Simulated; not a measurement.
# Cu2Yb2As4, LDA: a self-consistent calculation at fixed positions

Program: an electronic-structure code (development build), plane waves with its own PAW datasets. The cell is a slab in vacuum. It was generated, and needn't be a real material.

## Input

Lengths are in Å, energies in eV and positions fractional. Keys for the starting density, mixing and convergence are left out.

```yaml
crystal:
  lattice:
    - [3.868974, 0.0, 0.0]
    - [-0.026942, -9.897361, 0.0]
    - [0.0, 0.0, 19.00376766]
  atoms:
    - { symbol: Cu, position: [0.759911, 0.503851, 0.55272027], spin: 1.0 }
    - { symbol: Cu, position: [0.252801, 0.498098, 0.44775505], spin: 1.0 }
    - { symbol: Yb, position: [0.257016, 0.238769, 0.54563421], spin: 1.0 }
    - { symbol: Yb, position: [0.742319, 0.768383, 0.44727973], spin: 1.0 }
    - { symbol: As, position: [0.73711, 0.003604, 0.55235141] }
    - { symbol: As, position: [0.248194, 0.002095, 0.45509663] }
    - { symbol: As, position: [0.717885, 0.334389, 0.45079176] }
    - { symbol: As, position: [0.245012, 0.67113, 0.54822252] }
kpoints:
  mp_grid: { grid: [5, 2, 1], shift: [0.0, 0.0, 0.0] }
magnetization:
  spin_polarized: true
scf:
  occupations: { method: gaussian, width: 0.1105 }
  lower_state_search: "off"
hamiltonian:
  pseudopotentials: { kind: paw }
  xc: lda
efield:
  axis: 3
  dipole_correction: true
  amplitude: -0.08
basis:
  ecutwfc: 420
```

## Result

- Free energy: -59326.5976 eV per cell, -7415.8247 eV per atom (its zero depends on the PAW datasets)
- Energy extrapolated to zero smearing: -59326.5740 eV per cell
- Valence electrons: 146
- k-points at the start of the run: 6
- Spin: collinear, with every site's spin moment under 0.01 μB

Electrons near each atom are the smooth valence density's integral over a sphere (radii in Å: Cu 1.40, Yb 1.40, As 1.40). The spheres may overlap, only waves up to 11 Å⁻¹ are summed, and the values aren't ionic charges.

| Atom | Electrons |
|---|---|
| Cu 1 | 18.40 |
| Cu 2 | 18.43 |
| Yb 3 | 22.11 |
| Yb 4 | 22.04 |
| As 5 | 13.88 |
| As 6 | 13.92 |
| As 7 | 14.05 |
| As 8 | 13.99 |

Long-wave Fourier components of the smooth valence density, as its integral over the cell times exp(-iG·r), in electrons:

| h k l | d, Å | Re | Im |
|---|---|---|---|
| 0 0 1 | 19.004 | -137 | -0.34 |
| 0 1 0 | 9.897 | -18.1 | -0.17 |
| 0 0 2 | 9.502 | 113 | 0.59 |
| 0 1 1 | 8.778 | 22.7 | 0.80 |
| 0 1 -1 | 8.778 | 11.1 | 0.06 |
| 0 1 2 | 6.854 | -24.4 | -1.72 |
| 0 1 -2 | 6.854 | -2.82 | -0.57 |
| 0 0 3 | 6.335 | -78.5 | -0.64 |
| 0 1 3 | 5.335 | 23.1 | 2.62 |
| 0 1 -3 | 5.335 | -5.71 | 1.59 |
| 0 2 0 | 4.949 | 6.45 | 0.91 |
| 0 2 1 | 4.789 | 3.41 | 0.34 |
| 0 2 -1 | 4.789 | -15.2 | -1.94 |
| 0 0 4 | 4.751 | 39.1 | 0.47 |

This state isn't known to be the ground state.
